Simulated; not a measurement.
# Se2TbRb, r2SCAN: a self-consistent calculation at fixed positions

Program: an electronic-structure code (development build), plane waves with its own PAW datasets. The cell is strained, with displaced atoms. It was generated, and needn't be a real material.

## Input

Lengths are in Å, energies in eV and positions fractional. Keys for the starting density, mixing and convergence are left out.

```yaml
crystal:
  lattice:
    - [2.034852, 3.58307, 0.085853]
    - [-1.987545, 3.555757, 0.080472]
    - [-0.005724, -2.200351, 7.720234]
  atoms:
    - { symbol: Se, position: [0.234567, 0.175066, 0.707247] }
    - { symbol: Se, position: [0.664399, 0.829222, 0.311925] }
    - { symbol: Tb, position: [0.494732, 0.50322, 0.558013] }
    - { symbol: Rb, position: [0.983586, 0.966151, 0.994192] }
kpoints:
  mp_grid: { grid: [5, 5, 3], shift: [0.5, 0.5, 0.5] }
magnetization:
  spin_polarized: false
scf:
  occupations: { method: gaussian, width: 0.0305 }
  lower_state_search: standard
hamiltonian:
  pseudopotentials: { kind: paw }
  xc: r2scan
basis:
  ecutwfc: 500
```

## Result

- Free energy: -24191.9703 eV per cell, -6047.9926 eV per atom (its zero depends on the PAW datasets)
- Energy extrapolated to zero smearing: -24191.9703 eV per cell
- Valence electrons: 60
- k-points at the start of the run: 38
- Spin: not polarised

Electrons near each atom are the smooth valence density's integral over a sphere (radii in Å: Se 1.40, Tb 1.40, Rb 1.40). The spheres may overlap, only waves up to 11 Å⁻¹ are summed, and the values aren't ionic charges.

| Atom | Electrons |
|---|---|
| Se 1 | 15.43 |
| Se 2 | 15.06 |
| Tb 3 | 16.91 |
| Rb 4 | 7.52 |

Long-wave Fourier components of the smooth valence density, as its integral over the cell times exp(-iG·r), in electrons:

| h k l | d, Å | Re | Im |
|---|---|---|---|
| 0 0 1 | 7.769 | -18.1 | 6.89 |
| 0 0 2 | 3.885 | -4.38 | -6.27 |
| 1 1 -1 | 3.501 | -5.71 | -2.75 |
| 1 0 0 | 3.497 | -12.9 | -1.60 |
| 0 1 0 | 3.456 | 3.26 | 1.11 |
| 1 1 0 | 3.455 | -4.61 | -5.23 |
| 1 0 -1 | 3.350 | -2.34 | -2.22 |
| 0 1 -1 | 3.319 | -6.70 | 3.91 |
| 1 0 1 | 3.049 | 36.7 | 2.39 |
| 0 1 1 | 3.018 | 29.9 | -4.37 |
| 1 1 -2 | 2.981 | 30.9 | 17.1 |
| 1 1 1 | 2.898 | 4.79 | 8.13 |
| 1 0 -2 | 2.778 | 10.3 | -0.61 |
| 0 1 -2 | 2.763 | -0.96 | -6.13 |

This state isn't known to be the ground state.
